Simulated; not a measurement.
# CsF6Cu, PBE +U: a self-consistent calculation at fixed positions

Program: an electronic-structure code (development build), plane waves with its own PAW datasets. The cell is a known structure type with other elements put in, at an estimated volume. It was generated, and needn't be a real material.

## Input

Lengths are in Å, energies in eV and positions fractional. Keys for the starting density, mixing and convergence are left out.

```yaml
crystal:
  lattice:
    - [3.932533, 2.27045, 2.720347]
    - [-3.932533, 2.27045, 2.720347]
    - [0.0, -4.540901, 2.720347]
  atoms:
    - { symbol: Cs, position: [0.0, 0.0, 0.0] }
    - { symbol: F, position: [0.208, 0.5809, 0.3068] }
    - { symbol: F, position: [0.3068, 0.208, 0.5809] }
    - { symbol: F, position: [0.5809, 0.3068, 0.208] }
    - { symbol: F, position: [0.792, 0.4191, 0.6932] }
    - { symbol: F, position: [0.6932, 0.792, 0.4191] }
    - { symbol: F, position: [0.4191, 0.6932, 0.792] }
    - { symbol: Cu, position: [0.5, 0.5, 0.5] }
kpoints:
  mp_grid: { grid: [4, 4, 4], shift: [0.5, 0.5, 0.5] }
magnetization:
  spin_polarized: true
scf:
  occupations: { method: fermi_dirac }
hamiltonian:
  pseudopotentials: { kind: paw }
  xc: pbe
  hubbard:
    projectors: all-electron-ortho-atomic
    sites: [{ species: Cu, l: d, u_eff: 3.03 }]
    double_counting: amf
total_charge: -1
basis:
  ecutwfc: 420
```

## Result

- Free energy: -17141.0467 eV per cell, -2142.6308 eV per atom (its zero depends on the PAW datasets)
- Energy extrapolated to zero smearing: -17140.9742 eV per cell
- Valence electrons: 71
- k-points at the start of the run: 12
- Spin: collinear
- Total spin moment of the cell: about 1.0 μB

Electrons near each atom are the smooth valence density's integral over a sphere (radii in Å: Cs 1.40, F 0.96, Cu 1.40). The spheres may overlap, only waves up to 11 Å⁻¹ are summed, and the values aren't ionic charges. The spin moments are the program's own, from other spheres that don't overlap.

| Atom | Electrons | Spin moment, μB |
|---|---|---|
| Cs 1 | 6.73 | 0.00 |
| F 2 | 6.64 | 0.06 |
| F 3 | 6.64 | 0.06 |
| F 4 | 6.64 | 0.06 |
| F 5 | 6.64 | 0.06 |
| F 6 | 6.64 | 0.06 |
| F 7 | 6.64 | 0.06 |
| Cu 8 | 19.75 | 0.62 |

Eigenvalues of the Hubbard occupation matrices (spin up; spin down):

- Cu 8 3d: 0.85 0.85 0.99 0.99 0.99; 0.56 0.56 0.99 0.99 0.99

Long-wave Fourier components of the smooth valence density, as its integral over the cell times exp(-iG·r), in electrons:

| h k l | d, Å | Re | Im |
|---|---|---|---|
| 0 1 0 | 5.229 | -23.4 | 0.00 |
| 1 0 0 | 5.229 | -23.4 | 0.00 |
| 0 0 1 | 5.229 | -23.4 | 0.00 |
| 0 1 -1 | 3.933 | 19.7 | 0.00 |
| 1 0 -1 | 3.933 | 19.7 | 0.00 |
| 1 -1 0 | 3.933 | 19.7 | 0.00 |
| 0 1 1 | 3.500 | 19.0 | 0.00 |
| 1 1 0 | 3.500 | 19.0 | 0.00 |
| 1 0 1 | 3.500 | 19.0 | 0.00 |
| 1 1 -1 | 3.143 | -16.7 | 0.00 |
| 1 -1 1 | 3.143 | -16.7 | 0.00 |
| 1 -1 -1 | 3.143 | -16.7 | 0.00 |
| 1 1 1 | 2.720 | 14.4 | 0.00 |
| 0 2 0 | 2.615 | 4.41 | 0.00 |

This state isn't known to be the ground state.
